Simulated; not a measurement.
# Si2Os2La, r2SCAN: a self-consistent calculation at fixed positions

Program: an electronic-structure code (development build), plane waves with its own PAW datasets. The cell is a known structure type with other elements put in, at an estimated volume. It was generated, and needn't be a real material.

## Input

Lengths are in Å, energies in eV and positions fractional. Keys for the starting density, mixing and convergence are left out.

```yaml
crystal:
  lattice:
    - [0.0, 4.213324, 0.0]
    - [4.213324, 0.0, 0.0]
    - [2.106662, 2.106662, -4.998306]
  atoms:
    - { symbol: Si, position: [0.375, 0.375, 0.25] }
    - { symbol: Si, position: [0.625, 0.625, 0.75] }
    - { symbol: Os, position: [0.75, 0.25, 0.5] }
    - { symbol: Os, position: [0.25, 0.75, 0.5] }
    - { symbol: La, position: [0.0, 0.0, 0.0] }
kpoints:
  mp_grid: { grid: [5, 5, 4], shift: [0.0, 0.0, 0.5] }
magnetization:
  spin_polarized: false
scf:
  occupations: { method: methfessel_paxton, width: 0.2706 }
  lower_state_search: "off"
hamiltonian:
  pseudopotentials: { kind: paw }
  xc: r2scan
basis:
  ecutwfc: 500
```

## Result

- Free energy: -30341.6433 eV per cell, -6068.3287 eV per atom (its zero depends on the PAW datasets)
- Energy extrapolated to zero smearing: -30341.6448 eV per cell
- Valence electrons: 51
- k-points at the start of the run: 30
- Spin: not polarised

Electrons near each atom are the smooth valence density's integral over a sphere (radii in Å: Si 1.40, Os 1.40, La 1.40). The spheres may overlap, only waves up to 11 Å⁻¹ are summed, and the values aren't ionic charges.

| Atom | Electrons |
|---|---|
| Si 1 | 3.94 |
| Si 2 | 3.94 |
| Os 3 | 15.05 |
| Os 4 | 15.05 |
| La 5 | 8.25 |

Long-wave Fourier components of the smooth valence density, as its integral over the cell times exp(-iG·r), in electrons:

| h k l | d, Å | Re | Im |
|---|---|---|---|
| 0 0 1 | 4.998 | -18.6 | 0.00 |
| 0 1 0 | 3.883 | 3.12 | 0.00 |
| 0 1 1 | 3.883 | 3.12 | 0.00 |
| 1 0 0 | 3.883 | 3.12 | 0.00 |
| 1 0 1 | 3.883 | 3.12 | 0.00 |
| 1 1 1 | 2.979 | -12.1 | 0.00 |
| 1 -1 0 | 2.979 | -12.1 | 0.00 |
| 0 1 2 | 2.614 | 4.00 | 0.00 |
| 0 1 -1 | 2.614 | 4.00 | 0.00 |
| 1 0 2 | 2.614 | 4.00 | 0.00 |
| 1 0 -1 | 2.614 | 4.00 | 0.00 |
| 1 1 0 | 2.559 | 18.0 | 0.00 |
| 1 1 2 | 2.559 | 18.0 | 0.00 |
| 1 -1 1 | 2.559 | 18.0 | 0.00 |

This state isn't known to be the ground state.
